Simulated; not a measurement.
# Mg4Si2H8C2, r2SCAN: a self-consistent calculation at fixed positions

Program: an electronic-structure code (development build), plane waves with its own PAW datasets. The cell is a known structure type with other elements put in, at an estimated volume. It was generated, and needn't be a real material.

## Input

Lengths are in Å, energies in eV and positions fractional. Keys for the starting density, mixing and convergence are left out.

```yaml
crystal:
  lattice:
    - [5.394683, 0.0, 0.0]
    - [-2.602376, 5.19773, 0.0]
    - [-0.784562, -2.395451, 6.965239]
  atoms:
    - { symbol: Mg, position: [0.96486, 0.8448, 0.16215] }
    - { symbol: Mg, position: [0.03514, 0.1552, 0.83785] }
    - { symbol: Mg, position: [0.46946, 0.67963, 0.34287] }
    - { symbol: Mg, position: [0.53054, 0.32037, 0.65713] }
    - { symbol: Si, position: [0.78179, 0.62852, 0.30722] }
    - { symbol: Si, position: [0.21821, 0.37148, 0.69278] }
    - { symbol: H, position: [0.944, 0.72, 0.464] }
    - { symbol: H, position: [0.056, 0.28, 0.536] }
    - { symbol: C, position: [0.6746, 0.3026, 0.1909] }
    - { symbol: C, position: [0.3254, 0.6974, 0.8091] }
    - { symbol: H, position: [0.548686, 0.243253, 0.064647] }
    - { symbol: H, position: [0.451314, 0.756747, 0.935353] }
    - { symbol: H, position: [0.572351, 0.192537, 0.266917] }
    - { symbol: H, position: [0.427649, 0.807463, 0.733083] }
    - { symbol: H, position: [0.840411, 0.284307, 0.166392] }
    - { symbol: H, position: [0.159589, 0.715693, 0.833608] }
kpoints:
  mp_grid: { grid: [4, 4, 3], shift: [0.5, 0.5, 0.5] }
magnetization:
  spin_polarized: false
scf:
  occupations: { method: fermi_dirac }
  lower_state_search: "off"
hamiltonian:
  pseudopotentials: { kind: paw }
  xc: r2scan
basis:
  ecutwfc: 500
```

## Result

- Free energy: -9591.9755 eV per cell, -599.4985 eV per atom (its zero depends on the PAW datasets)
- Energy extrapolated to zero smearing: -9591.9260 eV per cell
- Valence electrons: 64
- k-points at the start of the run: 24
- Spin: not polarised

Electrons near each atom are the smooth valence density's integral over a sphere (radii in Å: Mg 1.40, Si 1.40, H 0.66, C 1.06). The spheres may overlap, only waves up to 11 Å⁻¹ are summed, and the values aren't ionic charges.

| Atom | Electrons |
|---|---|
| Mg 1 | 9.38 |
| Mg 2 | 9.38 |
| Mg 3 | 9.34 |
| Mg 4 | 9.34 |
| Si 5 | 5.37 |
| Si 6 | 5.37 |
| H 7 | 0.90 |
| H 8 | 0.90 |
| C 9 | 5.09 |
| C 10 | 5.09 |
| H 11 | 1.03 |
| H 12 | 1.03 |
| H 13 | 1.03 |
| H 14 | 1.03 |
| H 15 | 1.03 |
| H 16 | 1.03 |

Long-wave Fourier components of the smooth valence density, as its integral over the cell times exp(-iG·r), in electrons:

| h k l | d, Å | Re | Im |
|---|---|---|---|
| 0 0 1 | 6.965 | 0.47 | 0.00 |
| 0 1 0 | 4.915 | -3.53 | 0.00 |
| 0 1 -1 | 4.822 | -9.51 | 0.00 |
| 1 -1 0 | 4.743 | 11.8 | 0.00 |
| 1 0 0 | 4.675 | -2.52 | 0.00 |
| 1 0 -1 | 4.419 | 1.26 | 0.00 |
| 1 -1 1 | 4.041 | -5.29 | 0.00 |
| 1 -1 -1 | 3.809 | 5.18 | 0.00 |
| 0 1 1 | 3.514 | 25.2 | 0.00 |
| 1 0 1 | 3.502 | 23.0 | 0.00 |
| 0 0 2 | 3.483 | -19.2 | 0.00 |
| 0 1 -2 | 3.413 | 10.6 | 0.00 |
| 1 0 -2 | 3.196 | -5.82 | 0.00 |
| 1 1 -1 | 2.932 | -0.58 | 0.00 |

This state isn't known to be the ground state.
